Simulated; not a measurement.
# HoBaFe2O5, a composed functional: a self-consistent calculation at fixed positions

Program: an electronic-structure code (development build), plane waves with its own PAW datasets. The cell matches entry 4113924 of the Crystallography Open Database, at 1.032 times its volume per atom.

## Input

Lengths are in Å, energies in eV and positions fractional. Keys for the starting density, mixing and convergence are left out.

```yaml
crystal:
  lattice:
    - [3.975081, 0.0, 0.0]
    - [0.0, 3.970442, 0.0]
    - [0.0, 0.0, 7.657776]
  atoms:
    - { symbol: Ho, position: [0.0, 0.0, 0.5] }
    - { symbol: Ba, position: [0.0, 0.0, 0.0] }
    - { symbol: Fe, position: [0.5, 0.5, 0.2634] }
    - { symbol: Fe, position: [0.5, 0.5, 0.7366] }
    - { symbol: O, position: [0.5, 0.5, 0.0] }
    - { symbol: O, position: [0.5, 0.0, 0.3153] }
    - { symbol: O, position: [0.5, 0.0, 0.6847] }
    - { symbol: O, position: [0.0, 0.5, 0.3121] }
    - { symbol: O, position: [0.0, 0.5, 0.6879] }
kpoints:
  mp_grid: { grid: [5, 5, 3], shift: [0.5, 0.5, 0.0] }
magnetization:
  spin_polarized: false
scf:
  occupations: { method: gaussian, width: 0.0315 }
  lower_state_search: "off"
hamiltonian:
  pseudopotentials: { kind: paw }
  xc: { exchange: { rpw86: 0.46, slater: 0.54 }, correlation: lda }
basis:
  ecutwfc: 420
```

## Result

- Free energy: -28962.6613 eV per cell, -3218.0735 eV per atom (its zero depends on the PAW datasets)
- Energy extrapolated to zero smearing: -28962.6514 eV per cell
- Valence electrons: 93
- k-points at the start of the run: 18
- Spin: not polarised

Electrons near each atom are the smooth valence density's integral over a sphere (radii in Å: Ho 1.40, Ba 1.40, Fe 1.40, O 0.95). The spheres may overlap, only waves up to 11 Å⁻¹ are summed, and the values aren't ionic charges.

| Atom | Electrons |
|---|---|
| Ho 1 | 18.91 |
| Ba 2 | 7.35 |
| Fe 3 | 15.91 |
| Fe 4 | 15.91 |
| O 5 | 5.61 |
| O 6 | 5.63 |
| O 7 | 5.63 |
| O 8 | 5.63 |
| O 9 | 5.63 |

Long-wave Fourier components of the smooth valence density, as its integral over the cell times exp(-iG·r), in electrons:

| h k l | d, Å | Re | Im |
|---|---|---|---|
| 0 0 1 | 7.658 | -16.8 | 0.00 |
| 1 0 0 | 3.975 | -9.88 | 0.00 |
| 0 1 0 | 3.970 | -9.88 | 0.00 |
| 0 0 2 | 3.829 | -13.6 | 0.00 |
| 1 0 1 | 3.528 | -13.2 | 0.00 |
| 1 0 -1 | 3.528 | -13.2 | 0.00 |
| 0 1 1 | 3.525 | -13.6 | 0.00 |
| 0 1 -1 | 3.525 | -13.6 | 0.00 |
| 1 1 0 | 2.809 | 24.9 | 0.00 |
| 1 -1 0 | 2.809 | 24.9 | 0.00 |
| 1 0 2 | 2.758 | 32.5 | 0.00 |
| 1 0 -2 | 2.758 | 32.5 | 0.00 |
| 0 1 2 | 2.756 | 33.0 | 0.00 |
| 0 1 -2 | 2.756 | 33.0 | 0.00 |

This state isn't known to be the ground state.
